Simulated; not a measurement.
# Ce2Si4C6, PBE: a self-consistent calculation at fixed positions

Program: an electronic-structure code (development build), plane waves with its own PAW datasets. The cell is disordered. It was generated, and needn't be a real material.

## Input

Lengths are in Å, energies in eV and positions fractional. Keys for the starting density, mixing and convergence are left out.

```yaml
crystal:
  lattice:
    - [4.624068, 0.282323, -0.880096]
    - [0.842863, 6.588755, -0.017563]
    - [-0.881335, 0.961586, 5.747575]
  atoms:
    - { symbol: Ce, position: [0.049918, 0.752497, 0.808193] }
    - { symbol: Ce, position: [0.51909, 0.534645, 0.41916] }
    - { symbol: Si, position: [0.52563, 0.092849, 0.444353] }
    - { symbol: Si, position: [0.053152, 0.132837, 0.497999] }
    - { symbol: Si, position: [0.902422, 0.813959, 0.243726] }
    - { symbol: Si, position: [0.67274, 0.491078, 0.946317] }
    - { symbol: C, position: [0.888129, 0.176381, 0.115835] }
    - { symbol: C, position: [0.155787, 0.39222, 0.642184] }
    - { symbol: C, position: [0.481771, 0.954349, 0.769363] }
    - { symbol: C, position: [0.102841, 0.189782, 0.891028] }
    - { symbol: C, position: [0.407797, 0.31048, 0.067797] }
    - { symbol: C, position: [0.377306, 0.951873, 0.126135] }
kpoints:
  mp_grid: { grid: [4, 3, 4], shift: [0.0, 0.0, 0.0] }
magnetization:
  spin_polarized: false
scf:
  occupations: { method: fermi_dirac }
  lower_state_search: "off"
hamiltonian:
  pseudopotentials: { kind: paw }
  xc: pbe
basis:
  ecutwfc: 420
```

## Result

- Free energy: -17184.4024 eV per cell, -1432.0335 eV per atom (its zero depends on the PAW datasets)
- Energy extrapolated to zero smearing: -17184.2298 eV per cell
- Valence electrons: 64
- k-points at the start of the run: 26
- Spin: not polarised

Electrons near each atom are the smooth valence density's integral over a sphere (radii in Å: Ce 1.40, Si 1.40, C 1.06). The spheres may overlap, only waves up to 11 Å⁻¹ are summed, and the values aren't ionic charges.

| Atom | Electrons |
|---|---|
| Ce 1 | 9.47 |
| Ce 2 | 9.42 |
| Si 3 | 3.65 |
| Si 4 | 3.83 |
| Si 5 | 3.18 |
| Si 6 | 3.43 |
| C 7 | 3.51 |
| C 8 | 3.47 |
| C 9 | 3.46 |
| C 10 | 3.48 |
| C 11 | 3.47 |
| C 12 | 3.45 |

Long-wave Fourier components of the smooth valence density, as its integral over the cell times exp(-iG·r), in electrons:

| h k l | d, Å | Re | Im |
|---|---|---|---|
| 0 1 0 | 6.378 | -0.80 | 0.42 |
| 0 0 1 | 5.457 | 1.72 | 3.25 |
| 0 1 1 | 4.668 | 1.35 | -0.04 |
| 1 0 0 | 4.334 | -0.97 | -5.14 |
| 1 0 -1 | 4.194 | 0.34 | -9.92 |
| 1 1 0 | 4.077 | 3.05 | 0.13 |
| 0 1 -1 | 3.768 | 9.57 | -1.74 |
| 1 1 -1 | 3.626 | 1.46 | 5.69 |
| 1 -1 -1 | 3.394 | -5.33 | 0.08 |
| 1 -1 0 | 3.236 | 4.11 | -2.17 |
| 0 2 0 | 3.189 | -0.04 | -0.03 |
| 0 2 1 | 3.052 | -9.66 | -1.31 |
| 1 1 1 | 2.996 | -3.88 | -4.65 |
| 1 2 0 | 2.933 | -9.71 | -0.81 |

This state isn't known to be the ground state.
